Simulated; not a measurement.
# BaF6Cr, PBE +U: a self-consistent calculation at fixed positions

Program: an electronic-structure code (development build), plane waves with its own PAW datasets. The cell is strained, with displaced atoms. It was generated, and needn't be a real material.

## Input

Lengths are in Å, energies in eV and positions fractional. Keys for the starting density, mixing and convergence are left out.

```yaml
crystal:
  lattice:
    - [3.566631, 2.071499, 2.51464]
    - [-3.639687, 2.259821, 2.4597]
    - [0.126564, -4.315452, 2.47306]
  atoms:
    - { symbol: Ba, position: [0.535469, 0.507975, 0.530203] }
    - { symbol: F, position: [0.244025, 0.875916, 0.265595] }
    - { symbol: F, position: [0.246003, 0.260246, 0.898063] }
    - { symbol: F, position: [0.905672, 0.255956, 0.251039] }
    - { symbol: F, position: [0.731771, 0.044422, 0.760089] }
    - { symbol: F, position: [0.078824, 0.723578, 0.739102] }
    - { symbol: F, position: [0.734574, 0.717671, 0.08589] }
    - { symbol: Cr, position: [0.986683, 0.999051, 0.990519] }
kpoints:
  mp_grid: { grid: [4, 4, 4], shift: [0.5, 0.0, 0.0] }
magnetization:
  spin_polarized: true
scf:
  occupations: { method: fermi_dirac }
hamiltonian:
  pseudopotentials: { kind: paw }
  xc: pbe
  hubbard:
    projectors: all-electron-ortho-atomic
    sites: [{ species: Cr, l: d, u_eff: 4.42 }]
basis:
  ecutwfc: 420
```

## Result

- Free energy: -14181.2467 eV per cell, -1772.6558 eV per atom (its zero depends on the PAW datasets)
- Energy extrapolated to zero smearing: -14181.2465 eV per cell
- Valence electrons: 66
- k-points at the start of the run: 32
- Spin: collinear
- Total spin moment of the cell: about 2.0 μB

Electrons near each atom are the smooth valence density's integral over a sphere (radii in Å: Ba 1.40, F 0.96, Cr 1.40). The spheres may overlap, only waves up to 11 Å⁻¹ are summed, and the values aren't ionic charges. The spin moments are the program's own, from other spheres that don't overlap.

| Atom | Electrons | Spin moment, μB |
|---|---|---|
| Ba 1 | 7.30 | 0.00 |
| F 2 | 6.68 | -0.02 |
| F 3 | 6.72 | 0.02 |
| F 4 | 6.76 | -0.01 |
| F 5 | 6.82 | 0.01 |
| F 6 | 6.75 | -0.01 |
| F 7 | 6.72 | 0.00 |
| Cr 8 | 15.55 | 1.51 |

Eigenvalues of the Hubbard occupation matrices (spin up; spin down):

- Cr 8 3d: 0.28 0.33 0.36 0.97 0.97; 0.14 0.14 0.18 0.28 0.30

Long-wave Fourier components of the smooth valence density, as its integral over the cell times exp(-iG·r), in electrons:

| h k l | d, Å | Re | Im |
|---|---|---|---|
| 0 0 1 | 4.874 | 15.3 | 2.31 |
| 0 1 0 | 4.842 | 12.9 | 3.04 |
| 1 0 0 | 4.782 | 15.3 | 2.67 |
| 0 1 -1 | 3.789 | 13.1 | -1.59 |
| 1 0 -1 | 3.621 | 12.8 | 1.75 |
| 1 -1 0 | 3.599 | 12.9 | 1.04 |
| 1 0 1 | 3.238 | 13.1 | 0.98 |
| 1 1 0 | 3.235 | 11.9 | 0.55 |
| 0 1 1 | 3.165 | 12.3 | 0.15 |
| 1 1 -1 | 2.974 | 16.0 | 4.51 |
| 1 -1 1 | 2.965 | 14.4 | 5.34 |
| 1 -1 -1 | 2.831 | 15.8 | -0.92 |
| 1 1 1 | 2.482 | -20.2 | -2.79 |
| 0 0 2 | 2.437 | -5.57 | 1.46 |

This state isn't known to be the ground state.
